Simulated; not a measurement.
# Au2Ba2S8B2, r2SCAN: a self-consistent calculation at fixed positions

Program: an electronic-structure code (development build), plane waves with its own PAW datasets. The cell is a known structure type with other elements put in, at an estimated volume, with no exact symmetry. It was generated, and needn't be a real material.

## Input

Lengths are in Å, energies in eV and positions fractional. Keys for the starting density, mixing and convergence are left out.

```yaml
crystal:
  lattice:
    - [-0.0084378, 6.08071114, 0.06808327]
    - [7.53265287, -3.05047982, 0.10735497]
    - [1.3876738, -0.08277089, -7.08968078]
  atoms:
    - { symbol: Au, position: [0.4422, 0.910037, 0.245914] }
    - { symbol: Au, position: [0.559478, 0.10041, 0.763626] }
    - { symbol: Ba, position: [0.819124, 0.634314, 0.703732] }
    - { symbol: Ba, position: [0.187815, 0.373862, 0.312244] }
    - { symbol: S, position: [0.33563, 0.679095, 0.550899] }
    - { symbol: S, position: [0.658452, 0.317998, 0.46348] }
    - { symbol: S, position: [0.982624, 0.930638, 0.32611] }
    - { symbol: S, position: [0.023834, 0.074329, 0.678333] }
    - { symbol: S, position: [0.59947, 0.71261, 0.057812] }
    - { symbol: S, position: [0.886554, 0.270896, 0.939672] }
    - { symbol: S, position: [0.406475, 0.283433, 0.938998] }
    - { symbol: S, position: [0.124372, 0.732753, 0.069893] }
    - { symbol: B, position: [0.884123, 0.791633, 0.154162] }
    - { symbol: B, position: [0.104657, 0.190628, 0.858232] }
kpoints:
  mp_grid: { grid: [3, 3, 3], shift: [0.5, 0.0, 0.5] }
magnetization:
  spin_polarized: false
scf:
  occupations: { method: fermi_dirac, width: 0.0122 }
  lower_state_search: "off"
hamiltonian:
  pseudopotentials: { kind: paw }
  xc: r2scan
basis:
  ecutwfc: 500
```

## Result

- Free energy: -45823.3776 eV per cell, -3273.0984 eV per atom (its zero depends on the PAW datasets)
- Energy extrapolated to zero smearing: -45823.3750 eV per cell
- Valence electrons: 112
- k-points at the start of the run: 14
- Spin: not polarised

Electrons near each atom are the smooth valence density's integral over a sphere (radii in Å: Au 1.40, Ba 1.40, S 1.32, B 1.15). The spheres may overlap, only waves up to 11 Å⁻¹ are summed, and the values aren't ionic charges.

| Atom | Electrons |
|---|---|
| Au 1 | 17.63 |
| Au 2 | 17.68 |
| Ba 3 | 7.34 |
| Ba 4 | 7.34 |
| S 5 | 5.19 |
| S 6 | 5.22 |
| S 7 | 5.46 |
| S 8 | 5.56 |
| S 9 | 5.49 |
| S 10 | 5.49 |
| S 11 | 5.45 |
| S 12 | 5.48 |
| B 13 | 3.42 |
| B 14 | 3.49 |

Long-wave Fourier components of the smooth valence density, as its integral over the cell times exp(-iG·r), in electrons:

| h k l | d, Å | Re | Im |
|---|---|---|---|
| 0 1 0 | 7.415 | 20.7 | -0.75 |
| 0 0 1 | 7.113 | 3.91 | 0.42 |
| 0 1 1 | 5.646 | 23.4 | -0.81 |
| 1 0 0 | 5.628 | -17.8 | -0.21 |
| 1 -1 0 | 5.622 | -18.8 | -1.06 |
| 0 1 -1 | 4.739 | -17.2 | 0.35 |
| 1 -1 -1 | 4.610 | -11.2 | -0.91 |
| 1 0 1 | 4.513 | -17.8 | 1.07 |
| 1 0 -1 | 4.320 | 14.6 | 0.80 |
| 1 -1 1 | 4.236 | 10.1 | -0.10 |
| 1 1 0 | 3.838 | -11.3 | 0.70 |
| 1 -2 0 | 3.833 | -16.6 | -1.42 |
| 0 2 0 | 3.708 | -6.84 | -1.15 |
| 1 -2 -1 | 3.606 | -17.3 | -2.11 |

This state isn't known to be the ground state.
